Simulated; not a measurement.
# Sr2F2Zn2P2, PBE: a self-consistent calculation at fixed positions

Program: an electronic-structure code (development build), plane waves with its own PAW datasets. The cell is strained, with displaced atoms. It was generated, and needn't be a real material.

## Input

Lengths are in Å, energies in eV and positions fractional. Keys for the starting density, mixing and convergence are left out.

```yaml
crystal:
  lattice:
    - [4.151765, -0.049375, -0.03223]
    - [-0.049375, 4.176442, 0.013046]
    - [-0.072042, 0.029161, 9.360534]
  atoms:
    - { symbol: Sr, position: [0.261849, 0.231915, 0.338286] }
    - { symbol: Sr, position: [0.795017, 0.761472, 0.647536] }
    - { symbol: F, position: [0.257009, 0.785569, 0.482143] }
    - { symbol: F, position: [0.74353, 0.238676, 0.497199] }
    - { symbol: Zn, position: [0.187069, 0.63997, 0.006174] }
    - { symbol: Zn, position: [0.806414, 0.257322, 0.032617] }
    - { symbol: P, position: [0.777284, 0.67926, 0.152266] }
    - { symbol: P, position: [0.319409, 0.294531, 0.837017] }
kpoints:
  mp_grid: { grid: [4, 4, 2], shift: [0.5, 0.0, 0.0] }
magnetization:
  spin_polarized: false
scf:
  occupations: { method: fermi_dirac }
  lower_state_search: "off"
hamiltonian:
  pseudopotentials: { kind: paw }
  xc: pbe
total_charge: 2
basis:
  ecutwfc: 420
```

## Result

- Free energy: -16875.2747 eV per cell, -2109.4093 eV per atom (its zero depends on the PAW datasets)
- Energy extrapolated to zero smearing: -16875.2140 eV per cell
- Valence electrons: 66
- k-points at the start of the run: 16
- Spin: not polarised

Electrons near each atom are the smooth valence density's integral over a sphere (radii in Å: Sr 1.40, F 0.96, Zn 1.40, P 1.39). The spheres may overlap, only waves up to 11 Å⁻¹ are summed, and the values aren't ionic charges.

| Atom | Electrons |
|---|---|
| Sr 1 | 7.96 |
| Sr 2 | 7.92 |
| F 3 | 6.68 |
| F 4 | 6.67 |
| Zn 5 | 11.53 |
| Zn 6 | 11.44 |
| P 7 | 4.53 |
| P 8 | 4.10 |

Long-wave Fourier components of the smooth valence density, as its integral over the cell times exp(-iG·r), in electrons:

| h k l | d, Å | Re | Im |
|---|---|---|---|
| 0 0 1 | 9.360 | 3.59 | -3.96 |
| 0 0 2 | 4.680 | 24.7 | -3.74 |
| 0 1 0 | 4.176 | -5.77 | -2.49 |
| 1 0 0 | 4.151 | 7.14 | 0.18 |
| 0 1 1 | 3.822 | -16.6 | -1.88 |
| 1 0 -1 | 3.816 | 10.8 | 0.31 |
| 0 1 -1 | 3.805 | -3.23 | -2.42 |
| 1 0 1 | 3.773 | 1.80 | -0.52 |
| 1 0 -2 | 3.129 | -10.2 | 4.81 |
| 0 1 2 | 3.125 | 4.17 | 0.86 |
| 0 0 3 | 3.120 | 10.2 | -7.23 |
| 0 1 -2 | 3.106 | -12.2 | -1.86 |
| 1 0 2 | 3.082 | 21.2 | -3.51 |
| 1 -1 0 | 2.979 | -14.8 | 1.05 |

This state isn't known to be the ground state.
